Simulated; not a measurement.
# RbSbF6, r2SCAN: a self-consistent calculation at fixed positions

Program: an electronic-structure code (development build), plane waves with its own PAW datasets. The cell is a known structure type with other elements put in, at an estimated volume, with no exact symmetry. It was generated, and needn't be a real material.

## Input

Lengths are in Å, energies in eV and positions fractional. Keys for the starting density, mixing and convergence are left out.

```yaml
crystal:
  lattice:
    - [3.83277816, 2.06052872, 2.7205372]
    - [-4.05278638, 2.3421073, 2.80297156]
    - [0.13385012, -4.38817461, 2.74977125]
  atoms:
    - { symbol: Rb, position: [0.487177, 0.520633, 0.508444] }
    - { symbol: Sb, position: [0.01776, 0.005268, 0.006366] }
    - { symbol: F, position: [0.202916, 0.283024, 0.925407] }
    - { symbol: F, position: [0.924523, 0.18511, 0.285012] }
    - { symbol: F, position: [0.288091, 0.915058, 0.206597] }
    - { symbol: F, position: [0.816785, 0.722079, 0.083164] }
    - { symbol: F, position: [0.093749, 0.792521, 0.717293] }
    - { symbol: F, position: [0.720905, 0.092614, 0.788593] }
kpoints:
  mp_grid: { grid: [4, 4, 4], shift: [0.0, 0.5, 0.5] }
magnetization:
  spin_polarized: false
scf:
  occupations: { method: fermi_dirac, width: 0.0468 }
  lower_state_search: "off"
hamiltonian:
  pseudopotentials: { kind: paw }
  xc: r2scan
basis:
  ecutwfc: 500
```

## Result

- Free energy: -14639.7853 eV per cell, -1829.9732 eV per atom (its zero depends on the PAW datasets)
- Energy extrapolated to zero smearing: -14639.7853 eV per cell
- Valence electrons: 66
- k-points at the start of the run: 32
- Spin: not polarised

Electrons near each atom are the smooth valence density's integral over a sphere (radii in Å: Rb 1.40, Sb 1.40, F 0.96). The spheres may overlap, only waves up to 11 Å⁻¹ are summed, and the values aren't ionic charges.

| Atom | Electrons |
|---|---|
| Rb 1 | 7.43 |
| Sb 2 | 14.95 |
| F 3 | 6.83 |
| F 4 | 6.86 |
| F 5 | 6.81 |
| F 6 | 6.80 |
| F 7 | 6.79 |
| F 8 | 6.73 |

Long-wave Fourier components of the smooth valence density, as the integral over the cell of the density times exp(-iG·r), in electrons:

| h k l | d, Å | Re | Im |
|---|---|---|---|
| 0 1 0 | 5.387 | 18.2 | 0.58 |
| 0 0 1 | 5.142 | 17.2 | -0.32 |
| 1 0 0 | 5.094 | 18.1 | -2.60 |
| 0 1 -1 | 3.954 | 14.8 | 0.51 |
| 1 -1 0 | 3.934 | 15.1 | 0.20 |
| 1 0 -1 | 3.717 | 16.1 | 0.01 |
| 1 0 1 | 3.528 | 15.3 | -2.18 |
| 0 1 1 | 3.522 | 14.9 | -2.57 |
| 1 1 0 | 3.505 | 15.9 | -0.79 |
| 1 -1 1 | 3.193 | 11.5 | -3.85 |
| 1 -1 -1 | 3.060 | 11.3 | -0.53 |
| 1 1 -1 | 3.058 | 10.2 | -1.05 |
| 1 1 1 | 2.757 | -20.9 | 0.03 |
| 0 2 0 | 2.693 | -1.64 | -2.47 |

This state isn't known to be the ground state.
